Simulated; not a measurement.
# Sb4Pr2Pd2, r2SCAN: a self-consistent calculation at fixed positions

Program: an electronic-structure code (development build), plane waves with its own PAW datasets. The cell is strained, with displaced atoms. It was generated, and needn't be a real material.

## Input

Lengths are in Å, energies in eV and positions fractional. Keys for the starting density, mixing and convergence are left out.

```yaml
crystal:
  lattice:
    - [4.465742, 0.030989, 0.028487]
    - [0.030989, 4.463005, 0.02233]
    - [0.062488, 0.048982, 9.873041]
  atoms:
    - { symbol: Sb, position: [0.798733, 0.257165, 0.491381] }
    - { symbol: Sb, position: [0.325007, 0.70243, 0.527957] }
    - { symbol: Sb, position: [0.278292, 0.264428, 0.689562] }
    - { symbol: Sb, position: [0.803399, 0.699565, 0.349417] }
    - { symbol: Pr, position: [0.247652, 0.22706, 0.264835] }
    - { symbol: Pr, position: [0.730876, 0.792931, 0.746094] }
    - { symbol: Pd, position: [0.671007, 0.294493, 0.010224] }
    - { symbol: Pd, position: [0.254899, 0.738134, 0.024388] }
kpoints:
  mp_grid: { grid: [4, 4, 2], shift: [0.0, 0.0, 0.0] }
magnetization:
  spin_polarized: false
scf:
  occupations: { method: fermi_dirac }
  lower_state_search: standard
hamiltonian:
  pseudopotentials: { kind: paw }
  xc: r2scan
basis:
  ecutwfc: 500
```

## Result

- Free energy: -53859.2223 eV per cell, -6732.4028 eV per atom (its zero depends on the PAW datasets)
- Energy extrapolated to zero smearing: -53858.9239 eV per cell
- Valence electrons: 122
- k-points at the start of the run: 20
- Spin: not polarised

Electrons near each atom are the smooth valence density's integral over a sphere (radii in Å: Sb 1.40, Pr 1.40, Pd 1.40). The spheres may overlap, only waves up to 11 Å⁻¹ are summed, and the values aren't ionic charges.

| Atom | Electrons |
|---|---|
| Sb 1 | 13.57 |
| Sb 2 | 13.54 |
| Sb 3 | 13.39 |
| Sb 4 | 13.49 |
| Pr 5 | 10.46 |
| Pr 6 | 10.49 |
| Pd 7 | 17.04 |
| Pd 8 | 17.05 |

Long-wave Fourier components of the smooth valence density, as its integral over the cell times exp(-iG·r), in electrons:

| h k l | d, Å | Re | Im |
|---|---|---|---|
| 0 0 1 | 9.872 | -8.57 | -0.33 |
| 0 0 2 | 4.936 | 22.3 | -5.06 |
| 1 0 0 | 4.465 | -8.40 | -1.59 |
| 0 1 0 | 4.463 | -10.2 | -0.73 |
| 1 0 1 | 4.088 | -3.30 | -10.4 |
| 0 1 1 | 4.082 | 3.04 | 2.26 |
| 0 1 -1 | 4.051 | -1.25 | -3.25 |
| 1 0 -1 | 4.049 | -10.6 | 2.51 |
| 1 0 2 | 3.332 | -26.5 | 11.1 |
| 0 1 2 | 3.327 | -15.5 | 2.59 |
| 0 1 -2 | 3.294 | -1.27 | 3.69 |
| 1 0 -2 | 3.291 | 13.0 | -3.07 |
| 0 0 3 | 3.291 | 26.1 | -11.9 |
| 1 1 0 | 3.178 | 11.8 | 0.89 |

This state isn't known to be the ground state.
